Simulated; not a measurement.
# Rh2Si2Lu2, r2SCAN with spin-orbit coupling: a self-consistent calculation at fixed positions

Program: an electronic-structure code (development build), plane waves with its own PAW datasets. The cell is a known structure type with other elements put in, then strained and with its atoms displaced. It was generated, and needn't be a real material.

## Input

Lengths are in Å, energies in eV and positions fractional. Keys for the starting density, mixing and convergence are left out.

```yaml
crystal:
  lattice:
    - [4.060116, 0.042439, -0.023237]
    - [0.042439, 4.084749, -0.001646]
    - [-0.036673, -0.002598, 6.522799]
  atoms:
    - { symbol: Rh, position: [0.743148, 0.254882, 0.997636], spin: 1, spin_axis: [-0.00562, -0.0004, 0.99998] }
    - { symbol: Rh, position: [0.260579, 0.743089, 0.005093], spin: 1, spin_axis: [-0.00562, -0.0004, 0.99998] }
    - { symbol: Si, position: [0.271798, 0.276241, 0.180898] }
    - { symbol: Si, position: [0.78193, 0.717748, 0.817042] }
    - { symbol: Lu, position: [0.237186, 0.284611, 0.68846] }
    - { symbol: Lu, position: [0.748328, 0.713454, 0.282675] }
kpoints:
  mp_grid: { grid: [5, 5, 3], shift: [0.0, 0.0, 0.5] }
magnetization:
  noncollinear: true
  spin_orbit: true
scf:
  occupations: { method: fermi_dirac }
hamiltonian:
  pseudopotentials: { kind: paw_fr }
  xc: r2scan
basis:
  ecutwfc: 500
```

## Result

- Free energy: -43536.7570 eV per cell, -7256.1262 eV per atom (its zero depends on the PAW datasets)
- Energy extrapolated to zero smearing: -43536.6973 eV per cell
- Valence electrons: 92
- k-points at the start of the run: 75
- Spin: spinor wavefunctions, with every site's spin moment under 0.01 μB

Electrons near each atom are the smooth valence density's integral over a sphere (radii in Å: Rh 1.40, Si 1.40, Lu 1.40). The spheres may overlap, only waves up to 11 Å⁻¹ are summed, and the values aren't ionic charges.

| Atom | Electrons |
|---|---|
| Rh 1 | 16.94 |
| Rh 2 | 16.95 |
| Si 3 | 4.11 |
| Si 4 | 4.03 |
| Lu 5 | 22.93 |
| Lu 6 | 23.07 |

Long-wave Fourier components of the smooth valence density, as its integral over the cell times exp(-iG·r), in electrons:

| h k l | d, Å | Re | Im |
|---|---|---|---|
| 0 0 1 | 6.522 | 20.0 | -1.46 |
| 0 1 0 | 4.084 | -10.7 | -0.06 |
| 1 0 0 | 4.059 | 0.08 | 0.08 |
| 1 0 -1 | 3.464 | -33.7 | 1.08 |
| 0 1 -1 | 3.462 | -31.0 | 2.73 |
| 0 1 1 | 3.461 | 33.4 | 3.50 |
| 1 0 1 | 3.429 | 30.0 | 5.26 |
| 0 0 2 | 3.261 | -8.61 | -5.83 |
| 1 1 0 | 2.909 | -14.0 | -1.48 |
| 1 -1 0 | 2.849 | 13.4 | 1.25 |
| 1 1 -1 | 2.666 | 33.3 | -0.38 |
| 1 1 1 | 2.649 | 22.2 | 0.27 |
| 1 -1 -1 | 2.619 | -19.8 | 0.21 |
| 1 -1 1 | 2.604 | -34.3 | -1.83 |

This state isn't known to be the ground state.
